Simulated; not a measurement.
# NaCrSe2, BLYP: a self-consistent calculation at fixed positions

Program: an electronic-structure code (development build), plane waves with its own PAW datasets. The cell matches entry 9012111 of the Crystallography Open Database, at 0.984 times its volume per atom.

## Input

Lengths are in Å, energies in eV and positions fractional. Keys for the starting density, mixing and convergence are left out.

```yaml
crystal:
  lattice:
    - [1.856115, 3.214878, 0.0]
    - [-1.856115, 3.214878, 0.0]
    - [0.0, -2.143252, 6.76211]
  atoms:
    - { symbol: Na, position: [0.5, 0.5, 0.5] }
    - { symbol: Cr, position: [0.0, 0.0, 0.0] }
    - { symbol: Se, position: [0.2656, 0.2656, 0.7968] }
    - { symbol: Se, position: [0.7344, 0.7344, 0.2032] }
kpoints:
  mp_grid: { grid: [6, 6, 3], shift: [0.5, 0.5, 0.0] }
magnetization:
  spin_polarized: false
scf:
  occupations: { method: cold, width: 0.0101 }
  lower_state_search: "off"
hamiltonian:
  pseudopotentials: { kind: paw }
  xc: blyp
basis:
  ecutwfc: 420
```

## Result

- Free energy: -15836.3206 eV per cell, -3959.0802 eV per atom (its zero depends on the PAW datasets)
- Energy extrapolated to zero smearing: -15836.3206 eV per cell
- Valence electrons: 55
- k-points at the start of the run: 33
- Spin: not polarised

Electrons near each atom are the smooth valence density's integral over a sphere (radii in Å: Na 1.40, Cr 1.40, Se 1.40). The spheres may overlap, only waves up to 11 Å⁻¹ are summed, and the values aren't ionic charges.

| Atom | Electrons |
|---|---|
| Na 1 | 8.29 |
| Cr 2 | 13.33 |
| Se 3 | 15.13 |
| Se 4 | 15.13 |

Long-wave Fourier components of the smooth valence density, as its integral over the cell times exp(-iG·r), in electrons:

| h k l | d, Å | Re | Im |
|---|---|---|---|
| 0 0 1 | 6.762 | 13.0 | 0.00 |
| 0 0 2 | 3.381 | -2.61 | 0.00 |
| 0 1 0 | 3.175 | 0.73 | 0.00 |
| 1 1 -1 | 3.175 | 0.74 | 0.00 |
| 1 0 0 | 3.175 | 0.73 | 0.00 |
| 0 1 -1 | 3.065 | -5.55 | 0.00 |
| 1 1 0 | 3.065 | -5.54 | 0.00 |
| 1 0 -1 | 3.065 | -5.55 | 0.00 |
| 0 1 1 | 2.715 | 33.9 | 0.00 |
| 1 0 1 | 2.715 | 33.9 | 0.00 |
| 1 1 -2 | 2.715 | 33.9 | 0.00 |
| 0 1 -2 | 2.520 | -6.94 | 0.00 |
| 1 1 1 | 2.520 | -6.94 | 0.00 |
| 1 0 -2 | 2.520 | -6.94 | 0.00 |

This state isn't known to be the ground state.
